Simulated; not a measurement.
# Pt4Zr4P4, r2SCAN: a self-consistent calculation at fixed positions

Program: an electronic-structure code (development build), plane waves with its own PAW datasets. The cell is a known structure type with other elements put in, at an estimated volume, with no exact symmetry. It was generated, and needn't be a real material.

## Input

Lengths are in Å, energies in eV and positions fractional. Keys for the starting density, mixing and convergence are left out.

```yaml
crystal:
  lattice:
    - [6.59336001, 0.02813278, 0.0778513]
    - [0.01679599, 3.95410947, -0.01015729]
    - [0.08962244, -0.01958436, 7.66338901]
  atoms:
    - { symbol: Pt, position: [0.134944, 0.236293, 0.060301] }
    - { symbol: Pt, position: [0.365197, 0.747651, 0.565971] }
    - { symbol: Pt, position: [0.636144, 0.242539, 0.428794] }
    - { symbol: Pt, position: [0.866915, 0.748725, 0.937428] }
    - { symbol: Zr, position: [0.018732, 0.256163, 0.685265] }
    - { symbol: Zr, position: [0.470168, 0.746315, 0.18928] }
    - { symbol: Zr, position: [0.534502, 0.247572, 0.810584] }
    - { symbol: Zr, position: [0.97568, 0.747853, 0.322417] }
    - { symbol: P, position: [0.251062, 0.257242, 0.373663] }
    - { symbol: P, position: [0.235425, 0.734588, 0.879633] }
    - { symbol: P, position: [0.749611, 0.249651, 0.12864] }
    - { symbol: P, position: [0.747027, 0.751939, 0.619205] }
kpoints:
  mp_grid: { grid: [3, 5, 3], shift: [0.5, 0.0, 0.0] }
magnetization:
  spin_polarized: false
scf:
  occupations: { method: fermi_dirac }
  lower_state_search: "off"
hamiltonian:
  pseudopotentials: { kind: paw }
  xc: r2scan
basis:
  ecutwfc: 500
```

## Result

- Free energy: -69977.0879 eV per cell, -5831.4240 eV per atom (its zero depends on the PAW datasets)
- Energy extrapolated to zero smearing: -69976.9573 eV per cell
- Valence electrons: 140
- k-points at the start of the run: 23
- Spin: not polarised

Electrons near each atom are the smooth valence density's integral over a sphere (radii in Å: Pt 1.40, Zr 1.40, P 1.39). The spheres may overlap, only waves up to 11 Å⁻¹ are summed, and the values aren't ionic charges.

| Atom | Electrons |
|---|---|
| Pt 1 | 17.23 |
| Pt 2 | 17.19 |
| Pt 3 | 17.26 |
| Pt 4 | 17.23 |
| Zr 5 | 10.03 |
| Zr 6 | 10.02 |
| Zr 7 | 9.98 |
| Zr 8 | 10.03 |
| P 9 | 4.89 |
| P 10 | 4.94 |
| P 11 | 4.92 |
| P 12 | 4.91 |

Long-wave Fourier components of the smooth valence density, as its integral over the cell times exp(-iG·r), in electrons:

| h k l | d, Å | Re | Im |
|---|---|---|---|
| 0 0 1 | 7.662 | -0.45 | -0.35 |
| 1 0 0 | 6.592 | 0.72 | 0.62 |
| 1 0 1 | 5.056 | 22.3 | 0.50 |
| 1 0 -1 | 4.940 | 22.4 | -1.29 |
| 0 1 0 | 3.954 | 0.63 | 0.07 |
| 0 0 2 | 3.831 | 15.3 | 1.30 |
| 0 1 -1 | 3.521 | 1.24 | 0.23 |
| 0 1 1 | 3.506 | -0.13 | -1.27 |
| 1 1 0 | 3.404 | 1.10 | 0.29 |
| 1 -1 0 | 3.378 | -1.00 | -0.02 |
| 1 0 2 | 3.346 | -18.6 | -0.28 |
| 2 0 0 | 3.296 | 10.3 | -0.29 |
| 1 0 -2 | 3.279 | 22.4 | -1.52 |
| 1 1 1 | 3.119 | -22.9 | -1.51 |

This state isn't known to be the ground state.
